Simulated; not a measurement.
# Dy4Pb2Cr4, r2SCAN: a self-consistent calculation at fixed positions

Program: an electronic-structure code (development build), plane waves with its own PAW datasets. The cell is a known structure type with other elements put in, at an estimated volume. It was generated, and needn't be a real material.

## Input

Lengths are in Å, energies in eV and positions fractional. Keys for the starting density, mixing and convergence are left out.

```yaml
crystal:
  lattice:
    - [7.68135692, 0.0, 0.0]
    - [0.0, 7.68135692, 0.0]
    - [0.0, 0.0, 3.624546]
  atoms:
    - { symbol: Dy, position: [0.1726, 0.6726, 0.5], spin: 5.0 }
    - { symbol: Dy, position: [0.3274, 0.1726, 0.5], spin: 5.0 }
    - { symbol: Dy, position: [0.8274, 0.3274, 0.5], spin: 5.0 }
    - { symbol: Dy, position: [0.6726, 0.8274, 0.5], spin: 5.0 }
    - { symbol: Pb, position: [0.0, 0.0, 0.0] }
    - { symbol: Pb, position: [0.5, 0.5, 0.0] }
    - { symbol: Cr, position: [0.3741, 0.8741, 0.0], spin: 3.0 }
    - { symbol: Cr, position: [0.1259, 0.3741, 0.0], spin: 3.0 }
    - { symbol: Cr, position: [0.6259, 0.1259, 0.0], spin: 3.0 }
    - { symbol: Cr, position: [0.8741, 0.6259, 0.0], spin: 3.0 }
kpoints:
  mp_grid: { grid: [3, 3, 5], shift: [0.0, 0.0, 0.5] }
magnetization:
  spin_polarized: true
scf:
  occupations: { method: fermi_dirac }
hamiltonian:
  pseudopotentials: { kind: paw }
  xc: r2scan
basis:
  ecutwfc: 500
```

## Result

- Free energy: -79844.6222 eV per cell, -7984.4622 eV per atom (its zero depends on the PAW datasets)
- Energy extrapolated to zero smearing: -79844.4714 eV per cell
- Valence electrons: 164
- k-points at the start of the run: 23 (the crystal's symmetry wasn't imposed)
- Spin: collinear
- Total spin moment of the cell: about 0.0 μB

Electrons near each atom are the smooth valence density's integral over a sphere (radii in Å: Dy 1.40, Pb 1.40, Cr 1.40). The spheres may overlap, only waves up to 11 Å⁻¹ are summed, and the values aren't ionic charges. The spin moments are the program's own, from other spheres that don't overlap.

| Atom | Electrons | Spin moment, μB |
|---|---|---|
| Dy 1 | 17.93 | -4.84 |
| Dy 2 | 17.93 | -4.84 |
| Dy 3 | 17.93 | 4.84 |
| Dy 4 | 17.93 | 4.84 |
| Pb 5 | 12.20 | 0.00 |
| Pb 6 | 12.20 | 0.00 |
| Cr 7 | 13.25 | 3.53 |
| Cr 8 | 13.25 | 3.53 |
| Cr 9 | 13.25 | -3.53 |
| Cr 10 | 13.25 | -3.53 |

Long-wave Fourier components of the smooth valence density, as its integral over the cell times exp(-iG·r), in electrons:

| h k l | d, Å | Re | Im |
|---|---|---|---|
| 1 1 0 | 5.431 | -16.4 | 0.00 |
| 1 -1 0 | 5.431 | -16.4 | 0.00 |
| 0 2 0 | 3.841 | -14.5 | 0.00 |
| 2 0 0 | 3.841 | -14.6 | 0.00 |
| 0 0 1 | 3.624 | 3.03 | 0.00 |
| 1 2 0 | 3.435 | -11.0 | 0.00 |
| 1 -2 0 | 3.435 | 11.0 | 0.00 |
| 2 1 0 | 3.435 | 11.1 | 0.00 |
| 2 -1 0 | 3.435 | -11.1 | 0.00 |
| 1 1 1 | 3.015 | 7.54 | 0.00 |
| 1 1 -1 | 3.015 | 7.54 | 0.00 |
| 1 -1 1 | 3.015 | 7.54 | 0.00 |
| 1 -1 -1 | 3.015 | 7.54 | 0.00 |
| 2 2 0 | 2.716 | 28.4 | 0.00 |

This state isn't known to be the ground state. An open f shell has many self-consistent states, and a run often ends in a higher one.
